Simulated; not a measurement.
# Sb4Sc4, a composed functional: a self-consistent calculation at fixed positions

Program: an electronic-structure code (development build), plane waves with its own PAW datasets. The cell is strained, with displaced atoms. It was generated, and needn't be a real material.

## Input

Lengths are in Å, energies in eV and positions fractional. Keys for the starting density, mixing and convergence are left out.

```yaml
crystal:
  lattice:
    - [-2.925897, -0.006154, 2.923171]
    - [2.910079, -5.853817, 2.919662]
    - [2.952454, 5.883882, 2.937418]
  atoms:
    - { symbol: Sb, position: [0.082462, 0.237355, 0.724391] }
    - { symbol: Sb, position: [0.999519, 0.755788, 0.231521] }
    - { symbol: Sb, position: [0.497588, 0.26024, 0.249298] }
    - { symbol: Sb, position: [0.471977, 0.703025, 0.779065] }
    - { symbol: Sc, position: [0.985236, 0.98539, 0.020039] }
    - { symbol: Sc, position: [0.023077, 0.484007, 0.51219] }
    - { symbol: Sc, position: [0.557462, 0.008235, 0.486753] }
    - { symbol: Sc, position: [0.443617, 0.49944, 0.988919] }
kpoints:
  mp_grid: { grid: [4, 3, 3], shift: [0.0, 0.0, 0.0] }
magnetization:
  spin_polarized: false
scf:
  occupations: { method: gaussian, width: 0.0214 }
  lower_state_search: "off"
hamiltonian:
  pseudopotentials: { kind: paw }
  xc: { exchange: rpbe, correlation: vwn5 }
basis:
  ecutwfc: 420
```

## Result

- Free energy: -34861.8777 eV per cell, -4357.7347 eV per atom (its zero depends on the PAW datasets)
- Energy extrapolated to zero smearing: -34861.8777 eV per cell
- Valence electrons: 104
- k-points at the start of the run: 19
- Spin: not polarised

Electrons near each atom are the smooth valence density's integral over a sphere (radii in Å: Sb 1.40, Sc 1.40). The spheres may overlap, only waves up to 11 Å⁻¹ are summed, and the values aren't ionic charges.

| Atom | Electrons |
|---|---|
| Sb 1 | 13.47 |
| Sb 2 | 13.46 |
| Sb 3 | 13.41 |
| Sb 4 | 13.49 |
| Sc 5 | 9.56 |
| Sc 6 | 9.58 |
| Sc 7 | 9.52 |
| Sc 8 | 9.80 |

Long-wave Fourier components of the smooth valence density, as the integral over the cell of the density times exp(-iG·r), in electrons:

| h k l | d, Å | Re | Im |
|---|---|---|---|
| 0 0 1 | 6.793 | 1.87 | -0.91 |
| 0 1 0 | 6.747 | -3.23 | -1.13 |
| 0 1 -1 | 5.869 | -1.56 | 13.6 |
| 0 1 1 | 4.143 | -0.27 | 2.06 |
| 1 0 0 | 4.136 | -0.43 | -8.06 |
| 0 1 -2 | 3.548 | 6.41 | 2.24 |
| 1 0 -1 | 3.537 | -9.40 | -1.52 |
| 1 0 1 | 3.529 | 5.01 | -4.19 |
| 0 2 -1 | 3.528 | -10.3 | -1.50 |
| 1 1 0 | 3.528 | 1.23 | 9.14 |
| 1 -1 0 | 3.525 | 8.31 | 4.67 |
| 0 0 2 | 3.396 | -10.8 | -2.66 |
| 1 1 -1 | 3.385 | -9.29 | 2.61 |
| 1 -1 1 | 3.376 | -11.3 | 2.97 |

This state isn't known to be the ground state.
